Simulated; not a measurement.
# GdCu, r2SCAN0: a self-consistent calculation at fixed positions

Program: an electronic-structure code (development build), plane waves with its own PAW datasets. The cell is a known structure type with other elements put in, at an estimated volume. It was generated, and needn't be a real material.

## Input

Lengths are in Å, energies in eV and positions fractional. Keys for the starting density, mixing and convergence are left out.

```yaml
crystal:
  lattice:
    - [3.418671, 0.0, 0.0]
    - [0.0, 3.418671, 0.0]
    - [0.0, 0.0, 3.418671]
  atoms:
    - { symbol: Gd, position: [0.0, 0.0, 0.0] }
    - { symbol: Cu, position: [0.5, 0.5, 0.5] }
kpoints:
  mp_grid: { grid: [3, 3, 3], shift: [0, 0, 0] }
magnetization:
  spin_polarized: false
scf:
  occupations: { method: fermi_dirac, width: 0.0138 }
hamiltonian:
  pseudopotentials: { kind: paw }
  xc: r2scan0
basis:
  ecutwfc: 500
```

## Result

The hybrid ran on the mesh above. Its free energy and density were then corrected to a 5×5×5 mesh, by adding the change that an r2SCAN run showed between the two meshes.

- Free energy: -15963.1199 eV per cell, -7981.5600 eV per atom (its zero depends on the PAW datasets)
- Valence electrons: 37
- Spin: not polarised

Electrons near each atom are the smooth valence density's integral over a sphere (radii in Å: Gd 1.40, Cu 1.40). The spheres may overlap, only waves up to 11 Å⁻¹ are summed, and the values aren't ionic charges.

| Atom | Electrons |
|---|---|
| Gd 1 | 15.91 |
| Cu 2 | 18.60 |

Long-wave Fourier components of the smooth valence density, as its integral over the cell times exp(-iG·r), in electrons:

| h k l | d, Å | Re | Im |
|---|---|---|---|
| 0 0 1 | 3.419 | -3.76 | 0.00 |
| 0 1 0 | 3.419 | -3.78 | 0.00 |
| 1 0 0 | 3.419 | -3.78 | 0.00 |
| 0 1 1 | 2.417 | 21.7 | 0.00 |
| 0 1 -1 | 2.417 | 21.6 | 0.00 |
| 1 0 1 | 2.417 | 21.7 | 0.00 |
| 1 0 -1 | 2.417 | 21.6 | 0.00 |
| 1 1 0 | 2.417 | 21.6 | 0.00 |
| 1 -1 0 | 2.417 | 21.7 | 0.00 |
| 1 1 1 | 1.974 | -4.62 | 0.00 |
| 1 1 -1 | 1.974 | -4.58 | 0.00 |
| 1 -1 1 | 1.974 | -4.64 | 0.00 |
| 1 -1 -1 | 1.974 | -4.63 | 0.00 |
| 0 0 2 | 1.709 | 15.0 | 0.00 |

A later search on this cell and these settings reached a lower state, so the state above isn't the ground state.
